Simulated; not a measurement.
# GdBi2O4ICa2Cl4, r2SCAN: a self-consistent calculation at fixed positions

Program: an electronic-structure code (development build), plane waves with its own PAW datasets. The cell is a stack of two films. It was generated, and needn't be a real material.

## Input

Lengths are in Å, energies in eV and positions fractional. Keys for the starting density, mixing and convergence are left out.

```yaml
crystal:
  lattice:
    - [4.00412, -0.002257, -0.003963]
    - [0.005148, -9.153843, -0.007447]
    - [-0.008853, 0.007292, 8.950295]
  atoms:
    - { symbol: Gd, position: [0.200204, 0.251241, 0.093683] }
    - { symbol: Bi, position: [0.64781, 0.010157, 0.342421] }
    - { symbol: Bi, position: [0.658488, 0.524344, 0.336491] }
    - { symbol: O, position: [0.616325, 0.110626, 0.126163] }
    - { symbol: O, position: [0.212137, 0.087798, 0.317767] }
    - { symbol: O, position: [0.698725, 0.411679, 0.106119] }
    - { symbol: O, position: [0.216949, 0.401613, 0.33628] }
    - { symbol: I, position: [0.193037, 0.771956, 0.116979] }
    - { symbol: Ca, position: [0.715287, 0.431038, 0.714992] }
    - { symbol: Ca, position: [0.285215, 0.893919, 0.716734] }
    - { symbol: Cl, position: [0.733643, 0.717534, 0.680742] }
    - { symbol: Cl, position: [0.717551, 0.109843, 0.739991] }
    - { symbol: Cl, position: [0.292305, 0.403337, 0.519136] }
    - { symbol: Cl, position: [0.220513, 0.45522, 0.89467] }
kpoints:
  mp_grid: { grid: [5, 2, 2], shift: [0.0, 0.5, 0.0] }
magnetization:
  spin_polarized: false
scf:
  occupations: { method: fermi_dirac }
  lower_state_search: standard
hamiltonian:
  pseudopotentials: { kind: paw }
  xc: r2scan
basis:
  ecutwfc: 500
```

## Result

- Free energy: -51948.6771 eV per cell, -3710.6198 eV per atom (its zero depends on the PAW datasets)
- Energy extrapolated to zero smearing: -51948.5471 eV per cell
- Valence electrons: 137
- k-points at the start of the run: 10
- Spin: not polarised

Electrons near each atom are the smooth valence density's integral over a sphere (radii in Å: Gd 1.40, Bi 1.40, O 0.95, I 1.40, Ca 1.40, Cl 1.28). The spheres may overlap, only waves up to 11 Å⁻¹ are summed, and the values aren't ionic charges.

| Atom | Electrons |
|---|---|
| Gd 1 | 15.85 |
| Bi 2 | 12.98 |
| Bi 3 | 12.81 |
| O 4 | 5.68 |
| O 5 | 5.77 |
| O 6 | 5.57 |
| O 7 | 5.83 |
| I 8 | 15.08 |
| Ca 9 | 8.61 |
| Ca 10 | 8.41 |
| Cl 11 | 6.33 |
| Cl 12 | 6.24 |
| Cl 13 | 6.87 |
| Cl 14 | 6.36 |

Long-wave Fourier components of the smooth valence density, as its integral over the cell times exp(-iG·r), in electrons:

| h k l | d, Å | Re | Im |
|---|---|---|---|
| 0 1 0 | 9.154 | -7.16 | -14.5 |
| 0 0 1 | 8.950 | 6.34 | -26.6 |
| 0 1 -1 | 6.405 | 10.7 | -1.29 |
| 0 1 1 | 6.394 | -7.96 | -8.39 |
| 0 2 0 | 4.577 | 11.2 | 12.0 |
| 0 0 2 | 4.475 | -22.9 | -15.4 |
| 0 2 -1 | 4.078 | -18.0 | 2.10 |
| 0 2 1 | 4.072 | -36.9 | -0.63 |
| 0 1 -2 | 4.023 | -11.0 | -1.72 |
| 0 1 2 | 4.018 | -6.05 | -9.70 |
| 1 0 0 | 4.004 | -11.2 | -8.53 |
| 1 1 0 | 3.670 | -2.50 | -1.71 |
| 1 -1 0 | 3.667 | -0.76 | -6.10 |
| 1 0 -1 | 3.658 | 18.8 | -19.0 |

This state isn't known to be the ground state.
